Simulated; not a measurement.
# Li2Cl2H4O4, PBE: a self-consistent calculation at fixed positions

Program: an electronic-structure code (development build), plane waves with its own PAW datasets. The cell is a known structure type with other elements put in, then strained and with its atoms displaced. It was generated, and needn't be a real material.

## Input

Lengths are in Å, energies in eV and positions fractional. Keys for the starting density, mixing and convergence are left out.

```yaml
crystal:
  lattice:
    - [-0.013888, 5.423812, 0.04957]
    - [4.839753, -2.724139, -0.090088]
    - [2.204726, -0.06336, -6.36919]
  atoms:
    - { symbol: Li, position: [0.253694, 0.998737, 0.991572] }
    - { symbol: Li, position: [0.770911, 0.021382, 0.99635] }
    - { symbol: Cl, position: [0.819377, 0.612627, 0.741002] }
    - { symbol: Cl, position: [0.187489, 0.376421, 0.26722] }
    - { symbol: H, position: [0.633946, 0.677846, 0.575853] }
    - { symbol: H, position: [0.991107, 0.295183, 0.450693] }
    - { symbol: H, position: [0.380243, 0.34356, 0.379597] }
    - { symbol: H, position: [0.023596, 0.673724, 0.579679] }
    - { symbol: O, position: [0.893374, 0.858379, 0.867973] }
    - { symbol: O, position: [0.089307, 0.177316, 0.13514] }
    - { symbol: O, position: [0.643764, 0.268545, 0.849663] }
    - { symbol: O, position: [0.335879, 0.716297, 0.141914] }
kpoints:
  mp_grid: { grid: [4, 4, 3], shift: [0.0, 0.0, 0.5] }
magnetization:
  spin_polarized: false
scf:
  occupations: { method: fermi_dirac }
  lower_state_search: "off"
hamiltonian:
  pseudopotentials: { kind: paw }
  xc: pbe
basis:
  ecutwfc: 420
```

## Result

- Free energy: -4885.7710 eV per cell, -407.1476 eV per atom (its zero depends on the PAW datasets)
- Energy extrapolated to zero smearing: -4885.6920 eV per cell
- Valence electrons: 48
- k-points at the start of the run: 26
- Spin: not polarised

Electrons near each atom are the smooth valence density's integral over a sphere (radii in Å: Li 1.40, Cl 1.28, H 0.66, O 0.95). The spheres may overlap, only waves up to 11 Å⁻¹ are summed, and the values aren't ionic charges.

| Atom | Electrons |
|---|---|
| Li 1 | 3.64 |
| Li 2 | 4.11 |
| Cl 3 | 7.36 |
| Cl 4 | 8.00 |
| H 5 | 0.58 |
| H 6 | 0.65 |
| H 7 | 0.74 |
| H 8 | 0.70 |
| O 9 | 5.69 |
| O 10 | 5.86 |
| O 11 | 5.81 |
| O 12 | 5.78 |

Long-wave Fourier components of the smooth valence density, as its integral over the cell times exp(-iG·r), in electrons:

| h k l | d, Å | Re | Im |
|---|---|---|---|
| 0 0 1 | 6.338 | 15.5 | 0.52 |
| 1 0 0 | 4.660 | 7.47 | 0.12 |
| 1 -1 0 | 4.655 | 5.93 | 1.49 |
| 0 1 0 | 4.546 | 0.08 | -1.07 |
| 0 1 1 | 4.486 | 3.09 | 0.74 |
| 1 -1 -1 | 4.145 | -16.4 | 0.92 |
| 1 0 1 | 4.075 | -18.2 | -0.20 |
| 1 0 -1 | 3.499 | 19.4 | 0.45 |
| 1 -1 1 | 3.452 | 16.4 | 0.35 |
| 0 1 -1 | 3.213 | 11.9 | -1.26 |
| 0 0 2 | 3.169 | -4.92 | 0.56 |
| 0 1 2 | 3.150 | 11.5 | 2.13 |
| 1 -1 -2 | 2.886 | -8.81 | -0.60 |
| 1 0 2 | 2.838 | -11.1 | -0.70 |

This state isn't known to be the ground state.
